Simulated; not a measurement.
# S8P2Ti2, a composed functional: a self-consistent calculation at fixed positions

Program: an electronic-structure code (development build), plane waves with its own PAW datasets. The cell is a known structure type with other elements put in, at an estimated volume. It was generated, and needn't be a real material.

## Input

Lengths are in Å, energies in eV and positions fractional. Keys for the starting density, mixing and convergence are left out.

```yaml
crystal:
  lattice:
    - [3.213757, 4.798345, 0.0]
    - [3.213757, -4.798345, 0.0]
    - [0.0, 0.0, -7.699793]
  atoms:
    - { symbol: S, position: [0.7038, 0.7778, 0.75] }
    - { symbol: S, position: [0.2962, 0.2222, 0.25] }
    - { symbol: S, position: [0.7778, 0.7038, 0.25] }
    - { symbol: S, position: [0.2222, 0.2962, 0.75] }
    - { symbol: P, position: [0.3501, 0.6499, 0.75] }
    - { symbol: P, position: [0.6499, 0.3501, 0.25] }
    - { symbol: Ti, position: [0.0, 0.0, 0.0] }
    - { symbol: Ti, position: [0.0, 0.0, 0.5] }
    - { symbol: S, position: [0.243, 0.757, 0.9491] }
    - { symbol: S, position: [0.757, 0.243, 0.4491] }
    - { symbol: S, position: [0.757, 0.243, 0.0509] }
    - { symbol: S, position: [0.243, 0.757, 0.5509] }
kpoints:
  mp_grid: { grid: [4, 4, 3], shift: [0.0, 0.0, 0.0] }
magnetization:
  spin_polarized: false
scf:
  occupations: { method: fermi_dirac }
  lower_state_search: "off"
hamiltonian:
  pseudopotentials: { kind: paw }
  xc: { exchange: { pbe: 0.24, rpw86: 0.76 }, correlation: pbesol }
basis:
  ecutwfc: 420
```

## Result

- Free energy: -13901.7410 eV per cell, -1158.4784 eV per atom (its zero depends on the PAW datasets)
- Energy extrapolated to zero smearing: -13901.6487 eV per cell
- Valence electrons: 82
- k-points at the start of the run: 14
- Spin: not polarised

Electrons near each atom are the smooth valence density's integral over a sphere (radii in Å: S 1.32, P 1.39, Ti 1.40). The spheres may overlap, only waves up to 11 Å⁻¹ are summed, and the values aren't ionic charges.

| Atom | Electrons |
|---|---|
| S 1 | 5.72 |
| S 2 | 5.72 |
| S 3 | 5.72 |
| S 4 | 5.72 |
| P 5 | 6.90 |
| P 6 | 6.90 |
| Ti 7 | 10.88 |
| Ti 8 | 10.88 |
| S 9 | 5.78 |
| S 10 | 5.78 |
| S 11 | 5.78 |
| S 12 | 5.78 |

Long-wave Fourier components of the smooth valence density, as its integral over the cell times exp(-iG·r), in electrons:

| h k l | d, Å | Re | Im |
|---|---|---|---|
| 0 1 0 | 5.340 | 15.3 | 0.00 |
| 1 0 0 | 5.340 | 15.3 | 0.00 |
| 1 -1 0 | 4.798 | 14.9 | 0.00 |
| 0 1 1 | 4.388 | -10.1 | 0.00 |
| 0 1 -1 | 4.388 | 10.1 | 0.00 |
| 1 0 1 | 4.388 | 10.1 | 0.00 |
| 1 0 -1 | 4.388 | -10.1 | 0.00 |
| 1 -1 1 | 4.072 | -11.5 | 0.00 |
| 1 -1 -1 | 4.072 | 11.5 | 0.00 |
| 0 0 2 | 3.850 | 9.06 | 0.00 |
| 1 1 0 | 3.214 | 19.0 | 0.00 |
| 0 1 2 | 3.123 | 18.1 | 0.00 |
| 0 1 -2 | 3.123 | 18.1 | 0.00 |
| 1 0 2 | 3.123 | 18.1 | 0.00 |

This state isn't known to be the ground state.
